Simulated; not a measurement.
# C2NSH7, PBE: a self-consistent calculation at fixed positions

Program: an electronic-structure code (development build), plane waves with its own PAW datasets. The system is an isolated atom, molecule or cluster in a periodic box.

## Input

Lengths are in Å, energies in eV and positions fractional. Keys for the starting density, mixing and convergence are left out.

```yaml
crystal:
  lattice:
    - [14.429312, 0.0, 0.0]
    - [0.0, 15.303027, 0.0]
    - [0.0, 0.0, 15.308762]
  atoms:
    - { symbol: C, position: [0.483013202, 0.564479949, 0.566431455] }
    - { symbol: C, position: [0.464572712, 0.481620643, 0.509679116] }
    - { symbol: "N", position: [0.540121313, 0.470997751, 0.442023766] }
    - { symbol: S, position: [0.508055233, 0.379844823, 0.384122065] }
    - { symbol: H, position: [0.557010161, 0.564477453, 0.584076521] }
    - { symbol: H, position: [0.476414202, 0.620155177, 0.524997677] }
    - { symbol: H, position: [0.444305453, 0.563731287, 0.620297469] }
    - { symbol: H, position: [0.465070745, 0.425662585, 0.555413847] }
    - { symbol: H, position: [0.402844956, 0.487378259, 0.478092163] }
    - { symbol: H, position: [0.597155044, 0.458976994, 0.47773654] }
    - { symbol: H, position: [0.418150331, 0.391637219, 0.379702531] }
kpoints:
  mp_grid: { grid: [1, 1, 1], shift: [0.0, 0.0, 0.0] }
magnetization:
  spin_polarized: false
scf:
  occupations: { method: fermi_dirac }
  lower_state_search: "off"
hamiltonian:
  pseudopotentials: { kind: paw }
  xc: pbe
basis:
  ecutwfc: 420
```

## Result

- Free energy: -1899.0633 eV per cell, -172.6421 eV per atom (its zero depends on the PAW datasets)
- Energy extrapolated to zero smearing: -1899.0633 eV per cell
- Valence electrons: 26
- k-points at the start of the run: 1
- Spin: not polarised

Electrons near each atom are the smooth valence density's integral over a sphere (radii in Å: C 1.06, N 1.02, S 1.32, H 0.66). The spheres may overlap, only waves up to 11 Å⁻¹ are summed, and the values aren't ionic charges.

| Atom | Electrons |
|---|---|
| C 1 | 4.72 |
| C 2 | 4.68 |
| N 3 | 5.35 |
| S 4 | 5.83 |
| H 5 | 0.87 |
| H 6 | 0.91 |
| H 7 | 1.00 |
| H 8 | 0.87 |
| H 9 | 0.99 |
| H 10 | 0.99 |
| H 11 | 0.80 |

Long-wave Fourier components of the smooth valence density, as its integral over the cell times exp(-iG·r), in electrons:

| h k l | d, Å | Re | Im |
|---|---|---|---|
| 0 0 1 | 15.309 | -22.5 | -3.19 |
| 0 1 0 | 15.303 | -22.6 | -3.73 |
| 1 0 0 | 14.429 | -24.5 | -0.54 |
| 0 1 1 | 10.823 | 15.4 | 4.83 |
| 0 1 -1 | 10.823 | 24.1 | 0.49 |
| 1 0 1 | 10.500 | 21.9 | 3.48 |
| 1 0 -1 | 10.500 | 20.4 | -2.48 |
| 1 1 0 | 10.498 | 21.6 | 3.94 |
| 1 -1 0 | 10.498 | 21.0 | -3.03 |
| 1 1 1 | 8.658 | -15.4 | -4.89 |
| 1 1 -1 | 8.658 | -22.3 | -0.90 |
| 1 -1 1 | 8.658 | -23.2 | 0.02 |
| 1 -1 -1 | 8.658 | -13.6 | 4.08 |
| 0 0 2 | 7.654 | 14.1 | 4.05 |

This state isn't known to be the ground state.
